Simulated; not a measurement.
# Eu2Si2K2S8, PBE: a self-consistent calculation at fixed positions

Program: an electronic-structure code (development build), plane waves with its own PAW datasets. The cell matches entry 4319634 of the Crystallography Open Database, at 1.034 times its volume per atom.

## Input

Lengths are in Å, energies in eV and positions fractional. Keys for the starting density, mixing and convergence are left out.

```yaml
crystal:
  lattice:
    - [6.496898, 0.0, 0.0]
    - [0.0, 6.65462, 0.0]
    - [-2.651798, 0.0, 8.24454]
  atoms:
    - { symbol: Eu, position: [0.27007, 0.21137, 0.44926] }
    - { symbol: Eu, position: [0.72993, 0.71137, 0.55074] }
    - { symbol: Si, position: [0.7165, 0.1785, 0.32] }
    - { symbol: Si, position: [0.2835, 0.6785, 0.68] }
    - { symbol: K, position: [0.2251, 0.1914, 0.934] }
    - { symbol: K, position: [0.7749, 0.6914, 0.066] }
    - { symbol: S, position: [0.4811, 0.9418, 0.7095] }
    - { symbol: S, position: [0.5189, 0.4418, 0.2905] }
    - { symbol: S, position: [0.5205, 0.4424, 0.7267] }
    - { symbol: S, position: [0.4795, 0.9424, 0.2733] }
    - { symbol: S, position: [0.9116, 0.1777, 0.1645] }
    - { symbol: S, position: [0.0884, 0.6777, 0.8355] }
    - { symbol: S, position: [0.0858, 0.6324, 0.4343] }
    - { symbol: S, position: [0.9142, 0.1324, 0.5657] }
kpoints:
  mp_grid: { grid: [3, 3, 3], shift: [0.0, 0.0, 0.5] }
magnetization:
  spin_polarized: false
scf:
  occupations: { method: fermi_dirac }
  lower_state_search: "off"
hamiltonian:
  pseudopotentials: { kind: paw }
  xc: pbe
basis:
  ecutwfc: 420
```

## Result

- Free energy: -29102.6142 eV per cell, -2078.7582 eV per atom (its zero depends on the PAW datasets)
- Energy extrapolated to zero smearing: -29101.7777 eV per cell
- Valence electrons: 108
- k-points at the start of the run: 10
- Spin: not polarised

Electrons near each atom are the smooth valence density's integral over a sphere (radii in Å: Eu 1.40, Si 1.40, K 1.40, S 1.32). The spheres may overlap, only waves up to 11 Å⁻¹ are summed, and the values aren't ionic charges.

| Atom | Electrons |
|---|---|
| Eu 1 | 14.66 |
| Eu 2 | 14.66 |
| Si 3 | 4.11 |
| Si 4 | 4.11 |
| K 5 | 7.81 |
| K 6 | 7.81 |
| S 7 | 5.44 |
| S 8 | 5.44 |
| S 9 | 5.42 |
| S 10 | 5.42 |
| S 11 | 5.42 |
| S 12 | 5.42 |
| S 13 | 5.42 |
| S 14 | 5.42 |

Long-wave Fourier components of the smooth valence density, as the integral over the cell of the density times exp(-iG·r), in electrons:

| h k l | d, Å | Re | Im |
|---|---|---|---|
| 0 0 1 | 8.245 | -25.9 | 0.00 |
| 1 0 0 | 6.185 | -5.20 | 0.00 |
| 1 0 -1 | 5.888 | 2.03 | 0.00 |
| 0 1 1 | 5.178 | -11.4 | -3.17 |
| 0 1 -1 | 5.178 | 11.4 | 3.17 |
| 1 1 0 | 4.530 | -24.8 | -5.95 |
| 1 -1 0 | 4.530 | 24.8 | -5.95 |
| 1 1 -1 | 4.410 | 10.2 | -0.91 |
| 1 -1 -1 | 4.410 | -10.2 | -0.91 |
| 1 0 1 | 4.349 | 8.58 | 0.00 |
| 0 0 2 | 4.122 | 12.5 | 0.00 |
| 1 0 -2 | 4.050 | -11.9 | 0.00 |
| 1 1 1 | 3.641 | 7.77 | -0.18 |
| 1 -1 1 | 3.641 | -7.77 | -0.18 |

This state isn't known to be the ground state. Spin polarisation was switched off, and a magnetic state may lie much lower.
